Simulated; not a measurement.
# SbPd3, a composed functional: a self-consistent calculation at fixed positions

Program: an electronic-structure code (development build), plane waves with its own PAW datasets. The cell is a known structure type with other elements put in, at an estimated volume. It was generated, and needn't be a real material.

## Input

Lengths are in Å, energies in eV and positions fractional. Keys for the starting density, mixing and convergence are left out.

```yaml
crystal:
  lattice:
    - [3.91223, 0.0, 0.0]
    - [0.0, 3.91223, 0.0]
    - [0.0, 0.0, 3.91223]
  atoms:
    - { symbol: Sb, position: [0.0, 0.0, 0.0] }
    - { symbol: Pd, position: [0.0, 0.5, 0.5] }
    - { symbol: Pd, position: [0.5, 0.0, 0.5] }
    - { symbol: Pd, position: [0.5, 0.5, 0.0] }
kpoints:
  mp_grid: { grid: [5, 5, 5], shift: [0.5, 0.5, 0.5] }
magnetization:
  spin_polarized: false
scf:
  occupations: { method: fermi_dirac }
  lower_state_search: "off"
hamiltonian:
  pseudopotentials: { kind: paw }
  xc:
    exchange: { pbe: { weight: 1.0, kappa: 1.247, mu: 0.2475 } }
    correlation: pbesol
basis:
  ecutwfc: 420
```

## Result

- Free energy: -27554.0707 eV per cell, -6888.5177 eV per atom (its zero depends on the PAW datasets)
- Energy extrapolated to zero smearing: -27554.0353 eV per cell
- Valence electrons: 69
- k-points at the start of the run: 10
- Spin: not polarised

Electrons near each atom are the smooth valence density's integral over a sphere (radii in Å: Sb 1.40, Pd 1.40). The spheres may overlap, only waves up to 11 Å⁻¹ are summed, and the values aren't ionic charges.

| Atom | Electrons |
|---|---|
| Sb 1 | 13.32 |
| Pd 2 | 17.56 |
| Pd 3 | 17.56 |
| Pd 4 | 17.56 |

Long-wave Fourier components of the smooth valence density, as its integral over the cell times exp(-iG·r), in electrons:

| h k l | d, Å | Re | Im |
|---|---|---|---|
| 0 0 1 | 3.912 | -3.22 | 0.00 |
| 0 1 0 | 3.912 | -3.22 | 0.00 |
| 1 0 0 | 3.912 | -3.22 | 0.00 |
| 0 1 1 | 2.766 | -2.65 | 0.00 |
| 0 1 -1 | 2.766 | -2.65 | 0.00 |
| 1 0 1 | 2.766 | -2.65 | 0.00 |
| 1 0 -1 | 2.766 | -2.65 | 0.00 |
| 1 1 0 | 2.766 | -2.65 | 0.00 |
| 1 -1 0 | 2.766 | -2.65 | 0.00 |
| 1 1 1 | 2.259 | 33.0 | 0.00 |
| 1 1 -1 | 2.259 | 33.0 | 0.00 |
| 1 -1 1 | 2.259 | 33.0 | 0.00 |
| 1 -1 -1 | 2.259 | 33.0 | 0.00 |
| 0 0 2 | 1.956 | 27.2 | 0.00 |

This state isn't known to be the ground state.
